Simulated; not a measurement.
# Cu2S4, r2SCAN +U: a self-consistent calculation at fixed positions

Program: an electronic-structure code (development build), plane waves with its own PAW datasets. The cell is a known structure type with other elements put in, at an estimated volume. It was generated, and needn't be a real material.

## Input

Lengths are in Å, energies in eV and positions fractional. Keys for the starting density, mixing and convergence are left out.

```yaml
crystal:
  lattice:
    - [1.69224492, 2.93105353, 0.0]
    - [-1.69224492, 2.93105353, 0.0]
    - [0.0, 0.0, 10.94051393]
  atoms:
    - { symbol: Cu, position: [0.0, 0.0, 0.0], spin: 1.0 }
    - { symbol: Cu, position: [0.0, 0.0, 0.5], spin: 1.0 }
    - { symbol: S, position: [0.66667, 0.66666, 0.375] }
    - { symbol: S, position: [0.66667, 0.66666, 0.875] }
    - { symbol: S, position: [0.33333, 0.33334, 0.125] }
    - { symbol: S, position: [0.33333, 0.33334, 0.625] }
kpoints:
  mp_grid: { grid: [6, 6, 2], shift: [0.0, 0.0, 0.0] }
magnetization:
  spin_polarized: true
scf:
  occupations: { method: fermi_dirac }
hamiltonian:
  pseudopotentials: { kind: paw }
  xc: r2scan
  hubbard:
    projectors: all-electron-ortho-atomic
    sites: [{ species: Cu, l: d, u_eff: 1.72 }]
basis:
  ecutwfc: 500
```

## Result

- Free energy: -16883.5697 eV per cell, -2813.9283 eV per atom (its zero depends on the PAW datasets)
- Energy extrapolated to zero smearing: -16883.4789 eV per cell
- Valence electrons: 62
- k-points at the start of the run: 40 (the crystal's symmetry wasn't imposed)
- Spin: collinear
- Total spin moment of the cell: about 0.0 μB

Electrons near each atom are the smooth valence density's integral over a sphere (radii in Å: Cu 1.40, S 1.32). The spheres may overlap, only waves up to 11 Å⁻¹ are summed, and the values aren't ionic charges. The spin moments are the program's own, from other spheres that don't overlap.

| Atom | Electrons | Spin moment, μB |
|---|---|---|
| Cu 1 | 18.78 | -0.17 |
| Cu 2 | 18.78 | 0.17 |
| S 3 | 5.12 | 0.17 |
| S 4 | 5.12 | -0.17 |
| S 5 | 5.12 | -0.17 |
| S 6 | 5.12 | 0.17 |

Long-wave Fourier components of the smooth valence density, as the integral over the cell of the density times exp(-iG·r), in electrons:

| h k l | d, Å | Re | Im |
|---|---|---|---|
| 0 0 2 | 5.470 | 34.5 | 0.00 |
| 0 1 0 | 2.931 | 23.8 | 0.00 |
| 1 0 0 | 2.931 | 23.8 | 0.00 |
| 1 1 0 | 2.931 | 23.8 | 0.00 |
| 0 0 4 | 2.735 | 19.2 | 0.00 |
| 0 1 2 | 2.584 | 20.4 | 0.00 |
| 0 1 -2 | 2.584 | 33.3 | 0.00 |
| 1 0 2 | 2.584 | 20.4 | 0.00 |
| 1 0 -2 | 2.584 | 33.3 | 0.00 |
| 1 1 2 | 2.584 | 33.3 | 0.00 |
| 1 1 -2 | 2.584 | 20.4 | 0.00 |
| 0 1 4 | 2.000 | 24.2 | 0.00 |
| 0 1 -4 | 2.000 | 24.3 | 0.00 |
| 1 0 4 | 2.000 | 24.2 | 0.00 |

This state isn't known to be the ground state.
